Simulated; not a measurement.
# Ge2Ga6, PBEsol: a self-consistent calculation at fixed positions

Program: an electronic-structure code (development build), plane waves with its own PAW datasets. The cell is a known structure type with other elements put in, at an estimated volume. It was generated, and needn't be a real material.

## Input

Lengths are in Å, energies in eV and positions fractional. Keys for the starting density, mixing and convergence are left out.

```yaml
crystal:
  lattice:
    - [5.191368, 0.0, 0.0]
    - [0.0, 5.191368, 0.0]
    - [0.0, 0.0, 5.191368]
  atoms:
    - { symbol: Ge, position: [0.0, 0.0, 0.0] }
    - { symbol: Ge, position: [0.5, 0.5, 0.5] }
    - { symbol: Ga, position: [0.25, 0.0, 0.5] }
    - { symbol: Ga, position: [0.5, 0.75, 0.0] }
    - { symbol: Ga, position: [0.75, 0.0, 0.5] }
    - { symbol: Ga, position: [0.5, 0.25, 0.0] }
    - { symbol: Ga, position: [0.0, 0.5, 0.75] }
    - { symbol: Ga, position: [0.0, 0.5, 0.25] }
kpoints:
  mp_grid: { grid: [4, 4, 4], shift: [0.0, 0.0, 0.0] }
magnetization:
  spin_polarized: false
scf:
  occupations: { method: fermi_dirac }
  lower_state_search: "off"
hamiltonian:
  pseudopotentials: { kind: paw }
  xc: pbesol
basis:
  ecutwfc: 420
```

## Result

- Free energy: -30965.5126 eV per cell, -3870.6891 eV per atom (its zero depends on the PAW datasets)
- Energy extrapolated to zero smearing: -30965.4597 eV per cell
- Valence electrons: 106
- k-points at the start of the run: 10
- Spin: not polarised

Electrons near each atom are the smooth valence density's integral over a sphere (radii in Å: Ge 1.40, Ga 1.40). The spheres may overlap, only waves up to 11 Å⁻¹ are summed, and the values aren't ionic charges.

| Atom | Electrons |
|---|---|
| Ge 1 | 12.71 |
| Ge 2 | 12.71 |
| Ga 3 | 12.00 |
| Ga 4 | 12.00 |
| Ga 5 | 12.00 |
| Ga 6 | 12.00 |
| Ga 7 | 12.00 |
| Ga 8 | 12.00 |

Long-wave Fourier components of the smooth valence density, as its integral over the cell times exp(-iG·r), in electrons:

| h k l | d, Å | Re | Im |
|---|---|---|---|
| 0 1 1 | 3.671 | 1.38 | 0.00 |
| 0 1 -1 | 3.671 | 1.38 | 0.00 |
| 1 0 1 | 3.671 | 1.38 | 0.00 |
| 1 0 -1 | 3.671 | 1.38 | 0.00 |
| 1 1 0 | 3.671 | 1.38 | 0.00 |
| 1 -1 0 | 3.671 | 1.38 | 0.00 |
| 0 0 2 | 2.596 | 34.4 | 0.00 |
| 0 2 0 | 2.596 | 34.4 | 0.00 |
| 2 0 0 | 2.596 | 34.4 | 0.00 |
| 0 1 2 | 2.322 | 30.9 | 0.00 |
| 0 1 -2 | 2.322 | 30.9 | 0.00 |
| 0 2 1 | 2.322 | -30.9 | 0.00 |
| 0 2 -1 | 2.322 | -30.9 | 0.00 |
| 1 0 2 | 2.322 | -30.9 | 0.00 |

This state isn't known to be the ground state.
